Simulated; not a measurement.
# Pb2, a composed functional: a self-consistent calculation at fixed positions

Program: an electronic-structure code (development build), plane waves with its own PAW datasets. The system is an isolated atom, molecule or cluster in a periodic box.

## Input

Lengths are in Å, energies in eV and positions fractional. Keys for the starting density, mixing and convergence are left out.

```yaml
crystal:
  lattice:
    - [12.060758, 0.0, 0.0]
    - [0.0, 13.007424, 0.0]
    - [0.0, 0.0, 12.977642]
  atoms:
    - { symbol: Pb, position: [0.897486, 0.59146, 0.448366] }
    - { symbol: Pb, position: [0.961304, 0.720985, 0.300748] }
kpoints:
  mp_grid: { grid: [1, 1, 1], shift: [0.0, 0.0, 0.0] }
magnetization:
  spin_polarized: false
scf:
  occupations: { method: fermi_dirac }
  lower_state_search: "off"
hamiltonian:
  pseudopotentials: { kind: paw }
  xc: { exchange: r2scan, correlation: pbesol }
basis:
  ecutwfc: 500
```

## Result

- Free energy: -23866.5424 eV per cell, -11933.2712 eV per atom (its zero depends on the PAW datasets)
- Energy extrapolated to zero smearing: -23866.3663 eV per cell
- Valence electrons: 28
- k-points at the start of the run: 1
- Spin: not polarised

Electrons near each atom are the smooth valence density's integral over a sphere (radii in Å: Pb 1.40). The spheres may overlap, only waves up to 11 Å⁻¹ are summed, and the values aren't ionic charges.

| Atom | Electrons |
|---|---|
| Pb 1 | 12.00 |
| Pb 2 | 12.00 |

Long-wave Fourier components of the smooth valence density, as its integral over the cell times exp(-iG·r), in electrons:

| h k l | d, Å | Re | Im |
|---|---|---|---|
| 0 1 0 | 13.007 | -13.7 | 20.5 |
| 0 0 1 | 12.978 | -16.9 | -17.0 |
| 1 0 0 | 12.061 | 23.6 | 11.2 |
| 0 1 1 | 9.187 | 25.3 | -4.96 |
| 0 1 -1 | 9.187 | -3.27 | -16.2 |
| 1 1 0 | 8.844 | -18.1 | 10.8 |
| 1 -1 0 | 8.844 | -3.65 | -24.9 |
| 1 0 1 | 8.835 | -8.24 | -23.4 |
| 1 0 -1 | 8.835 | -19.0 | 6.80 |
| 1 1 1 | 7.308 | 23.7 | 6.06 |
| 1 1 -1 | 7.308 | 2.85 | -11.4 |
| 1 -1 1 | 7.308 | -11.6 | 15.5 |
| 1 -1 -1 | 7.308 | 19.2 | 14.2 |
| 0 2 0 | 6.504 | -6.26 | -15.1 |

This state isn't known to be the ground state.
